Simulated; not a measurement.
# K2Cu2S8Ho4, PBE: a self-consistent calculation at fixed positions

Program: an electronic-structure code (development build), plane waves with its own PAW datasets. The cell is disordered. It was generated, and needn't be a real material.

## Input

Lengths are in Å, energies in eV and positions fractional. Keys for the starting density, mixing and convergence are left out.

```yaml
crystal:
  lattice:
    - [6.935839, -2.251012, -0.333486]
    - [-0.506245, 7.706791, 0.843487]
    - [1.388961, -0.227385, 7.177406]
  atoms:
    - { symbol: K, position: [0.215524, 0.961901, 0.151465] }
    - { symbol: K, position: [0.601937, 0.064714, 0.752387] }
    - { symbol: Cu, position: [0.403785, 0.550992, 0.555241] }
    - { symbol: Cu, position: [0.76721, 0.699365, 0.308761] }
    - { symbol: S, position: [0.318937, 0.491982, 0.13194] }
    - { symbol: S, position: [0.576867, 0.792338, 0.086026] }
    - { symbol: S, position: [0.297339, 0.821098, 0.503624] }
    - { symbol: S, position: [0.899983, 0.105954, 0.269854] }
    - { symbol: Ho, position: [0.889819, 0.396202, 0.008255] }
    - { symbol: Ho, position: [0.992411, 0.467561, 0.447064] }
    - { symbol: Ho, position: [0.1622, 0.13036, 0.580729] }
    - { symbol: Ho, position: [0.778606, 0.703451, 0.731422] }
    - { symbol: S, position: [0.490309, 0.349345, 0.93692] }
    - { symbol: S, position: [0.570226, 0.091473, 0.353228] }
    - { symbol: S, position: [0.199751, 0.747829, 0.829154] }
    - { symbol: S, position: [0.925561, 0.043792, 0.952857] }
kpoints:
  mp_grid: { grid: [3, 3, 3], shift: [0.0, 0.5, 0.5] }
magnetization:
  spin_polarized: false
scf:
  occupations: { method: fermi_dirac }
  lower_state_search: "off"
hamiltonian:
  pseudopotentials: { kind: paw }
  xc: pbe
basis:
  ecutwfc: 420
```

## Result

- Free energy: -68816.0095 eV per cell, -4301.0006 eV per atom (its zero depends on the PAW datasets)
- Energy extrapolated to zero smearing: -68814.5711 eV per cell
- Valence electrons: 188
- k-points at the start of the run: 14
- Spin: not polarised

Electrons near each atom are the smooth valence density's integral over a sphere (radii in Å: K 1.40, Cu 1.40, S 1.32, Ho 1.40). The spheres may overlap, only waves up to 11 Å⁻¹ are summed, and the values aren't ionic charges.

| Atom | Electrons |
|---|---|
| K 1 | 7.96 |
| K 2 | 7.95 |
| Cu 3 | 18.22 |
| Cu 4 | 18.23 |
| S 5 | 5.18 |
| S 6 | 5.22 |
| S 7 | 5.33 |
| S 8 | 5.29 |
| Ho 9 | 18.89 |
| Ho 10 | 18.92 |
| Ho 11 | 18.89 |
| Ho 12 | 18.90 |
| S 13 | 5.24 |
| S 14 | 5.25 |
| S 15 | 5.24 |
| S 16 | 5.34 |

Long-wave Fourier components of the smooth valence density, as the integral over the cell of the density times exp(-iG·r), in electrons:

| h k l | d, Å | Re | Im |
|---|---|---|---|
| 0 0 1 | 7.177 | -25.2 | 4.10 |
| 0 1 0 | 7.150 | -25.4 | 13.4 |
| 1 0 0 | 6.660 | 21.4 | 15.2 |
| 1 -1 0 | 6.219 | 14.1 | 1.67 |
| 0 1 1 | 5.424 | 9.20 | -5.32 |
| 1 0 1 | 5.397 | 6.96 | 13.7 |
| 1 -1 1 | 4.843 | -18.2 | 3.23 |
| 0 1 -1 | 4.769 | 8.34 | -12.9 |
| 1 -1 -1 | 4.569 | -22.3 | -18.3 |
| 1 0 -1 | 4.491 | -4.88 | 29.2 |
| 1 1 0 | 4.140 | -27.1 | -29.5 |
| 1 1 1 | 3.918 | 6.49 | 5.92 |
| 1 -2 0 | 3.827 | 3.00 | -39.2 |
| 2 -1 0 | 3.598 | -6.90 | -9.49 |

This state isn't known to be the ground state. Spin polarisation was switched off, and a magnetic state may lie much lower.
